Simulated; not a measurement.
# Mo2Cd2O8, r2SCAN: a self-consistent calculation at fixed positions

Program: an electronic-structure code (development build), plane waves with its own PAW datasets. The cell matches entry 1001800 of the Crystallography Open Database, at 0.989 times its volume per atom.

## Input

Lengths are in Å, energies in eV and positions fractional. Keys for the starting density, mixing and convergence are left out.

```yaml
crystal:
  lattice:
    - [0.0, 5.136906, 0.0]
    - [5.136906, 0.0, 0.0]
    - [2.568453, 2.568453, -5.577269]
  atoms:
    - { symbol: Mo, position: [0.375, 0.125, 0.75] }
    - { symbol: Mo, position: [0.625, 0.875, 0.25] }
    - { symbol: Cd, position: [0.875, 0.625, 0.75] }
    - { symbol: Cd, position: [0.125, 0.375, 0.25] }
    - { symbol: O, position: [0.1331, 0.2821, 0.9158] }
    - { symbol: O, position: [0.7821, 0.9511, 0.4158] }
    - { symbol: O, position: [0.4511, 0.8021, 0.9158] }
    - { symbol: O, position: [0.3021, 0.6331, 0.4158] }
    - { symbol: O, position: [0.8669, 0.7179, 0.0842] }
    - { symbol: O, position: [0.2179, 0.0489, 0.5842] }
    - { symbol: O, position: [0.5489, 0.1979, 0.0842] }
    - { symbol: O, position: [0.6979, 0.3669, 0.5842] }
kpoints:
  mp_grid: { grid: [4, 4, 3], shift: [0.0, 0.0, 0.0] }
magnetization:
  spin_polarized: false
scf:
  occupations: { method: fermi_dirac }
  lower_state_search: "off"
hamiltonian:
  pseudopotentials: { kind: paw }
  xc: r2scan
basis:
  ecutwfc: 500
```

## Result

- Free energy: -31022.3626 eV per cell, -2585.1969 eV per atom (its zero depends on the PAW datasets)
- Energy extrapolated to zero smearing: -31022.3626 eV per cell
- Valence electrons: 116
- k-points at the start of the run: 26
- Spin: not polarised

Electrons near each atom are the smooth valence density's integral over a sphere (radii in Å: Mo 1.40, Cd 1.40, O 0.95). The spheres may overlap, only waves up to 11 Å⁻¹ are summed, and the values aren't ionic charges.

| Atom | Electrons |
|---|---|
| Mo 1 | 14.68 |
| Mo 2 | 14.68 |
| Cd 3 | 18.49 |
| Cd 4 | 18.49 |
| O 5 | 5.81 |
| O 6 | 5.81 |
| O 7 | 5.81 |
| O 8 | 5.81 |
| O 9 | 5.81 |
| O 10 | 5.81 |
| O 11 | 5.81 |
| O 12 | 5.81 |

Long-wave Fourier components of the smooth valence density, as its integral over the cell times exp(-iG·r), in electrons:

| h k l | d, Å | Re | Im |
|---|---|---|---|
| 0 1 0 | 4.666 | -4.41 | 0.00 |
| 0 1 1 | 4.666 | -4.41 | 0.00 |
| 1 0 0 | 4.666 | 4.41 | 0.00 |
| 1 0 1 | 4.666 | -4.41 | 0.00 |
| 1 1 0 | 3.044 | -42.9 | 0.00 |
| 1 1 2 | 3.044 | 42.9 | 0.00 |
| 1 -1 1 | 3.044 | 42.9 | 0.00 |
| 1 -1 -1 | 3.044 | -42.9 | 0.00 |
| 0 1 2 | 3.012 | 2.23 | 0.00 |
| 0 1 -1 | 3.012 | 2.23 | 0.00 |
| 1 0 2 | 3.012 | -2.23 | 0.00 |
| 1 0 -1 | 3.012 | 2.23 | 0.00 |
| 0 0 2 | 2.789 | -22.8 | 0.00 |
| 0 2 1 | 2.568 | 14.2 | 0.00 |

This state isn't known to be the ground state.
